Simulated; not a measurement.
# As2Pb2K2, PBE: a self-consistent calculation at fixed positions

Program: an electronic-structure code (development build), plane waves with its own PAW datasets. The cell is a known structure type with other elements put in, then strained and with its atoms displaced. It was generated, and needn't be a real material.

## Input

Lengths are in Å, energies in eV and positions fractional. Keys for the starting density, mixing and convergence are left out.

```yaml
crystal:
  lattice:
    - [2.306182, 3.976791, 0.014386]
    - [-2.315722, 3.982299, 0.008105]
    - [0.013906, 0.02875, 10.207461]
  atoms:
    - { symbol: As, position: [0.288514, 0.4161, 0.23664] }
    - { symbol: As, position: [0.658579, 0.67494, 0.756995] }
    - { symbol: Pb, position: [0.344195, 0.354685, 0.764839] }
    - { symbol: Pb, position: [0.677167, 0.638603, 0.237009] }
    - { symbol: K, position: [0.042796, 0.955638, 0.010474] }
    - { symbol: K, position: [0.991725, 0.993401, 0.50038] }
kpoints:
  mp_grid: { grid: [5, 5, 2], shift: [0.0, 0.0, 0.0] }
magnetization:
  spin_polarized: false
scf:
  occupations: { method: fermi_dirac }
  lower_state_search: "off"
hamiltonian:
  pseudopotentials: { kind: paw }
  xc: pbe
basis:
  ecutwfc: 420
```

## Result

- Free energy: -36599.9481 eV per cell, -6099.9913 eV per atom (its zero depends on the PAW datasets)
- Energy extrapolated to zero smearing: -36599.8858 eV per cell
- Valence electrons: 76
- k-points at the start of the run: 26
- Spin: not polarised

Electrons near each atom are the smooth valence density's integral over a sphere (radii in Å: As 1.40, Pb 1.40, K 1.40). The spheres may overlap, only waves up to 11 Å⁻¹ are summed, and the values aren't ionic charges.

| Atom | Electrons |
|---|---|
| As 1 | 14.19 |
| As 2 | 14.07 |
| Pb 3 | 12.18 |
| Pb 4 | 12.26 |
| K 5 | 7.88 |
| K 6 | 7.83 |

Long-wave Fourier components of the smooth valence density, as its integral over the cell times exp(-iG·r), in electrons:

| h k l | d, Å | Re | Im |
|---|---|---|---|
| 0 0 1 | 10.207 | 4.14 | -0.53 |
| 0 0 2 | 5.104 | -33.2 | -1.73 |
| 0 1 0 | 4.001 | -15.4 | 6.33 |
| 1 0 0 | 3.993 | -6.64 | -2.28 |
| 1 1 0 | 3.979 | -3.74 | 2.08 |
| 0 1 1 | 3.726 | -3.96 | 5.82 |
| 1 0 1 | 3.725 | -6.65 | -7.32 |
| 0 1 -1 | 3.724 | -0.61 | -3.32 |
| 1 1 1 | 3.715 | 2.90 | -1.99 |
| 1 0 -1 | 3.712 | 3.62 | 2.41 |
| 1 1 -1 | 3.701 | -5.06 | 2.23 |
| 0 0 3 | 3.402 | -8.54 | -1.19 |
| 1 0 2 | 3.153 | 25.8 | -1.39 |
| 0 1 2 | 3.150 | 34.1 | -1.92 |

This state isn't known to be the ground state.
